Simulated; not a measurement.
# DyN, r2SCAN: a self-consistent calculation at fixed positions

Program: an electronic-structure code (development build), plane waves with its own PAW datasets. The cell is a known structure type with other elements put in, then strained and with its atoms displaced. It was generated, and needn't be a real material.

## Input

Lengths are in Å, energies in eV and positions fractional. Keys for the starting density, mixing and convergence are left out.

```yaml
crystal:
  lattice:
    - [-0.032852, 2.561942, 2.576538]
    - [2.438963, -0.007544, 2.55123]
    - [2.444223, 2.541894, -0.012804]
  atoms:
    - { symbol: Dy, position: [0.000398, 0.00319, 0.997595] }
    - { symbol: "N", position: [0.516047, 0.482525, 0.493209] }
kpoints:
  mp_grid: { grid: [6, 6, 6], shift: [0.0, 0.5, 0.5] }
magnetization:
  spin_polarized: false
scf:
  occupations: { method: cold, width: 0.0516 }
hamiltonian:
  pseudopotentials: { kind: paw }
  xc: r2scan
basis:
  ecutwfc: 500
```

## Result

- Free energy: -11001.3143 eV per cell, -5500.6571 eV per atom (its zero depends on the PAW datasets)
- Energy extrapolated to zero smearing: -11001.3104 eV per cell
- Valence electrons: 25
- k-points at the start of the run: 108
- Spin: not polarised

Electrons near each atom are the smooth valence density's integral over a sphere (radii in Å: Dy 1.40, N 1.02). The spheres may overlap, only waves up to 11 Å⁻¹ are summed, and the values aren't ionic charges.

| Atom | Electrons |
|---|---|
| Dy 1 | 17.81 |
| N 2 | 4.76 |

Long-wave Fourier components of the smooth valence density, as its integral over the cell times exp(-iG·r), in electrons:

| h k l | d, Å | Re | Im |
|---|---|---|---|
| 1 0 0 | 2.948 | 8.97 | 0.32 |
| 0 0 1 | 2.917 | 8.89 | 0.04 |
| 0 1 0 | 2.909 | 8.91 | -0.62 |
| 1 1 1 | 2.896 | 8.86 | -0.27 |
| 1 1 0 | 2.570 | 14.2 | -0.22 |
| 1 0 1 | 2.556 | 14.1 | -0.04 |
| 0 1 1 | 2.458 | 13.5 | 0.40 |
| 2 1 1 | 1.817 | 9.14 | -0.15 |
| 0 1 -1 | 1.808 | 9.07 | -0.16 |
| 1 0 -1 | 1.790 | 8.90 | -0.36 |
| 1 -1 0 | 1.781 | 8.82 | -0.20 |
| 1 2 1 | 1.763 | 8.68 | 0.05 |
| 1 1 2 | 1.762 | 8.67 | 0.20 |
| 2 1 0 | 1.553 | 4.76 | -0.05 |

A later search on this cell and these settings reached a state 1.7 meV per atom lower, so the state above isn't the ground state.
